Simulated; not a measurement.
# Co2F6Tl2, PBE +U: a self-consistent calculation at fixed positions

Program: an electronic-structure code (development build), plane waves with its own PAW datasets. The cell is a known structure type with other elements put in, at an estimated volume. It was generated, and needn't be a real material.

## Input

Lengths are in Å, energies in eV and positions fractional. Keys for the starting density, mixing and convergence are left out.

```yaml
crystal:
  lattice:
    - [0.0, 4.23088685, 4.23088685]
    - [4.23088685, 0.0, 4.23088685]
    - [4.23088685, 4.23088685, 0.0]
  symmetry: { detect: false, time_reversal: true }
  atoms:
    - { symbol: Co, position: [0.0, 0.0, 0.0], spin: 3.0 }
    - { symbol: Co, position: [0.5, 0.5, 0.5], spin: -3.0 }
    - { symbol: F, position: [0.75, 0.25, 0.25] }
    - { symbol: F, position: [0.25, 0.75, 0.75] }
    - { symbol: F, position: [0.25, 0.75, 0.25] }
    - { symbol: F, position: [0.75, 0.25, 0.75] }
    - { symbol: F, position: [0.25, 0.25, 0.75] }
    - { symbol: F, position: [0.75, 0.75, 0.25] }
    - { symbol: Tl, position: [0.25, 0.25, 0.25] }
    - { symbol: Tl, position: [0.75, 0.75, 0.75] }
kpoints:
  mp_grid: { grid: [4, 4, 4], shift: [0.0, 0.0, 0.0] }
magnetization:
  spin_polarized: true
scf:
  occupations: { method: fermi_dirac, width: 0.013 }
hamiltonian:
  pseudopotentials: { kind: paw }
  xc: pbe
  hubbard:
    projectors: all-electron-ortho-atomic
    sites: [{ species: Co, l: d, u_eff: 6.86 }]
basis:
  ecutwfc: 420
```

## Result

- Free energy: -37990.0790 eV per cell, -3799.0079 eV per atom (its zero depends on the PAW datasets)
- Energy extrapolated to zero smearing: -37990.0790 eV per cell
- Valence electrons: 102
- k-points at the start of the run: 36
- Spin: collinear
- Total spin moment of the cell: about 0.0 μB

Electrons near each atom are the smooth valence density's integral over a sphere (radii in Å: Co 1.39, F 0.96, Tl 1.40). The spheres may overlap, only waves up to 11 Å⁻¹ are summed, and the values aren't ionic charges. The spin moments are the program's own, from other spheres that don't overlap.

| Atom | Electrons | Spin moment, μB |
|---|---|---|
| Co 1 | 16.05 | 2.69 |
| Co 2 | 16.05 | -2.69 |
| F 3 | 6.69 | 0.00 |
| F 4 | 6.69 | 0.00 |
| F 5 | 6.69 | 0.00 |
| F 6 | 6.69 | 0.00 |
| F 7 | 6.69 | 0.00 |
| F 8 | 6.69 | 0.00 |
| Tl 9 | 11.13 | 0.00 |
| Tl 10 | 11.13 | 0.00 |

Long-wave Fourier components of the smooth valence density, as its integral over the cell times exp(-iG·r), in electrons:

| h k l | d, Å | Re | Im |
|---|---|---|---|
| 0 1 1 | 4.231 | 22.4 | 0.00 |
| 1 0 1 | 4.231 | 22.4 | 0.00 |
| 1 1 0 | 4.231 | 22.4 | 0.00 |
| 1 2 1 | 2.992 | 27.5 | 0.00 |
| 2 1 1 | 2.992 | 27.4 | 0.00 |
| 0 1 -1 | 2.992 | 27.5 | 0.00 |
| 1 0 -1 | 2.992 | 27.5 | 0.00 |
| 1 1 2 | 2.992 | 27.5 | 0.00 |
| 1 -1 0 | 2.992 | 27.5 | 0.00 |
| 0 1 2 | 2.551 | -0.06 | 0.00 |
| 0 2 1 | 2.551 | 0.06 | 0.00 |
| 1 0 2 | 2.551 | -0.03 | 0.00 |
| 1 1 -1 | 2.551 | -0.03 | 0.00 |
| 1 2 0 | 2.551 | 0.03 | 0.00 |

This state isn't known to be the ground state.
